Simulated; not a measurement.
# Er4Pt12, PBE: a self-consistent calculation at fixed positions

Program: an electronic-structure code (development build), plane waves with its own PAW datasets. The cell is strained, with displaced atoms. It was generated, and needn't be a real material.

## Input

Lengths are in Å, energies in eV and positions fractional. Keys for the starting density, mixing and convergence are left out.

```yaml
crystal:
  lattice:
    - [7.800966, -0.106224, 0.061449]
    - [-0.106224, 7.992233, 0.048091]
    - [0.030725, 0.024045, 4.062427]
  atoms:
    - { symbol: Er, position: [0.001617, 0.001631, 0.020558] }
    - { symbol: Er, position: [0.997342, 0.496401, 0.998331] }
    - { symbol: Er, position: [0.495029, 0.000421, 0.988979] }
    - { symbol: Er, position: [0.505604, 0.494765, 0.001484] }
    - { symbol: Pt, position: [0.993408, 0.241991, 0.504829] }
    - { symbol: Pt, position: [0.006094, 0.748717, 0.500592] }
    - { symbol: Pt, position: [0.499802, 0.255643, 0.497792] }
    - { symbol: Pt, position: [0.503905, 0.75204, 0.496867] }
    - { symbol: Pt, position: [0.246019, 0.992519, 0.503502] }
    - { symbol: Pt, position: [0.245194, 0.500918, 0.498755] }
    - { symbol: Pt, position: [0.7606, 0.999121, 0.501669] }
    - { symbol: Pt, position: [0.747082, 0.502099, 0.496586] }
    - { symbol: Pt, position: [0.241368, 0.243774, 0.996296] }
    - { symbol: Pt, position: [0.256105, 0.749773, 0.998818] }
    - { symbol: Pt, position: [0.752686, 0.249789, 0.01123] }
    - { symbol: Pt, position: [0.747531, 0.749865, 0.988537] }
kpoints:
  mp_grid: { grid: [3, 3, 5], shift: [0.5, 0.0, 0.5] }
magnetization:
  spin_polarized: false
scf:
  occupations: { method: fermi_dirac }
  lower_state_search: "off"
hamiltonian:
  pseudopotentials: { kind: paw }
  xc: pbe
basis:
  ecutwfc: 420
```

## Result

- Free energy: -198631.0747 eV per cell, -12414.4422 eV per atom (its zero depends on the PAW datasets)
- Energy extrapolated to zero smearing: -198629.7399 eV per cell
- Valence electrons: 304
- k-points at the start of the run: 23
- Spin: not polarised

Electrons near each atom are the smooth valence density's integral over a sphere (radii in Å: Er 1.40, Pt 1.40). The spheres may overlap, only waves up to 11 Å⁻¹ are summed, and the values aren't ionic charges.

| Atom | Electrons |
|---|---|
| Er 1 | 20.52 |
| Er 2 | 20.43 |
| Er 3 | 20.41 |
| Er 4 | 20.44 |
| Pt 5 | 17.20 |
| Pt 6 | 17.16 |
| Pt 7 | 17.13 |
| Pt 8 | 17.15 |
| Pt 9 | 17.18 |
| Pt 10 | 17.12 |
| Pt 11 | 17.17 |
| Pt 12 | 17.18 |
| Pt 13 | 17.15 |
| Pt 14 | 17.16 |
| Pt 15 | 17.18 |
| Pt 16 | 17.15 |

Long-wave Fourier components of the smooth valence density, as its integral over the cell times exp(-iG·r), in electrons:

| h k l | d, Å | Re | Im |
|---|---|---|---|
| 0 1 0 | 7.990 | 0.96 | -0.17 |
| 1 0 0 | 7.798 | 2.00 | 0.66 |
| 1 -1 0 | 5.658 | 0.87 | -0.50 |
| 1 1 0 | 5.507 | 3.64 | -4.15 |
| 0 0 1 | 4.062 | 14.3 | -0.53 |
| 0 2 0 | 3.995 | 14.6 | 0.94 |
| 2 0 0 | 3.899 | 14.7 | -1.02 |
| 0 1 1 | 3.639 | -1.12 | -2.20 |
| 1 0 1 | 3.626 | -0.44 | -2.22 |
| 0 1 -1 | 3.603 | 1.31 | -1.83 |
| 1 -2 0 | 3.595 | 0.94 | 3.09 |
| 1 0 -1 | 3.579 | -1.82 | 1.87 |
| 2 -1 0 | 3.542 | -1.21 | 5.53 |
| 1 2 0 | 3.517 | 1.40 | -3.42 |

This state isn't known to be the ground state.
